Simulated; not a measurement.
# SmSi2Ru2, r2SCAN: a self-consistent calculation at fixed positions

Program: an electronic-structure code (development build), plane waves with its own PAW datasets. The cell is a slab in vacuum. It was generated, and needn't be a real material.

## Input

Lengths are in Å, energies in eV and positions fractional. Keys for the starting density, mixing and convergence are left out.

```yaml
crystal:
  lattice:
    - [4.264611, 0.0, 0.0]
    - [2.070385, -5.385561, 0.0]
    - [0.0, 0.0, 14.609581]
  atoms:
    - { symbol: Sm, position: [0.016301, 0.072205, 0.025202], spin: 5.0 }
    - { symbol: Si, position: [0.365161, 0.394553, 0.127109], spin: 0.0 }
    - { symbol: Si, position: [0.48195, 0.007807, 0.20369], spin: 0.0 }
    - { symbol: Ru, position: [0.717143, 0.592055, 0.095626], spin: -2.0 }
    - { symbol: Ru, position: [0.076185, 0.788462, 0.23308], spin: 2.0 }
kpoints:
  mp_grid: { grid: [5, 4, 1], shift: [0.0, 0.0, 0.0] }
magnetization:
  spin_polarized: true
scf:
  occupations: { method: fermi_dirac }
hamiltonian:
  pseudopotentials: { kind: paw }
  xc: r2scan
basis:
  ecutwfc: 500
```

## Result

- Free energy: -21314.4690 eV per cell, -4262.8938 eV per atom (its zero depends on the PAW datasets)
- Energy extrapolated to zero smearing: -21314.3792 eV per cell
- Valence electrons: 56
- k-points at the start of the run: 11
- Spin: collinear
- Total spin moment of the cell: about 4.2 μB

Electrons near each atom are the smooth valence density's integral over a sphere (radii in Å: Sm 1.40, Si 1.40, Ru 1.40). The spheres may overlap, only waves up to 11 Å⁻¹ are summed, and the values aren't ionic charges. The spin moments are the program's own, from other spheres that don't overlap.

| Atom | Electrons | Spin moment, μB |
|---|---|---|
| Sm 1 | 13.69 | 5.72 |
| Si 2 | 3.59 | 0.03 |
| Si 3 | 3.33 | 0.05 |
| Ru 4 | 15.08 | -0.45 |
| Ru 5 | 14.87 | -1.19 |

Long-wave Fourier components of the smooth valence density, as its integral over the cell times exp(-iG·r), in electrons:

| h k l | d, Å | Re | Im |
|---|---|---|---|
| 0 0 1 | 14.610 | 33.5 | -33.3 |
| 0 0 2 | 7.305 | 1.58 | -26.3 |
| 0 1 0 | 5.386 | 3.67 | 13.1 |
| 0 1 1 | 5.053 | 15.9 | 1.21 |
| 0 1 -1 | 5.053 | -13.3 | 0.71 |
| 0 0 3 | 4.870 | -0.03 | -6.20 |
| 0 1 2 | 4.335 | 7.10 | -7.63 |
| 0 1 -2 | 4.335 | -4.70 | -20.1 |
| 1 0 0 | 3.981 | 15.6 | 3.54 |
| 1 1 0 | 3.949 | 10.9 | -6.25 |
| 1 0 1 | 3.841 | 8.06 | -1.27 |
| 1 0 -1 | 3.841 | 8.29 | 14.8 |
| 1 1 1 | 3.812 | 8.49 | -17.3 |
| 1 1 -1 | 3.812 | 3.14 | -7.22 |

This state isn't known to be the ground state. An open f shell has many self-consistent states, and a run often ends in a higher one.
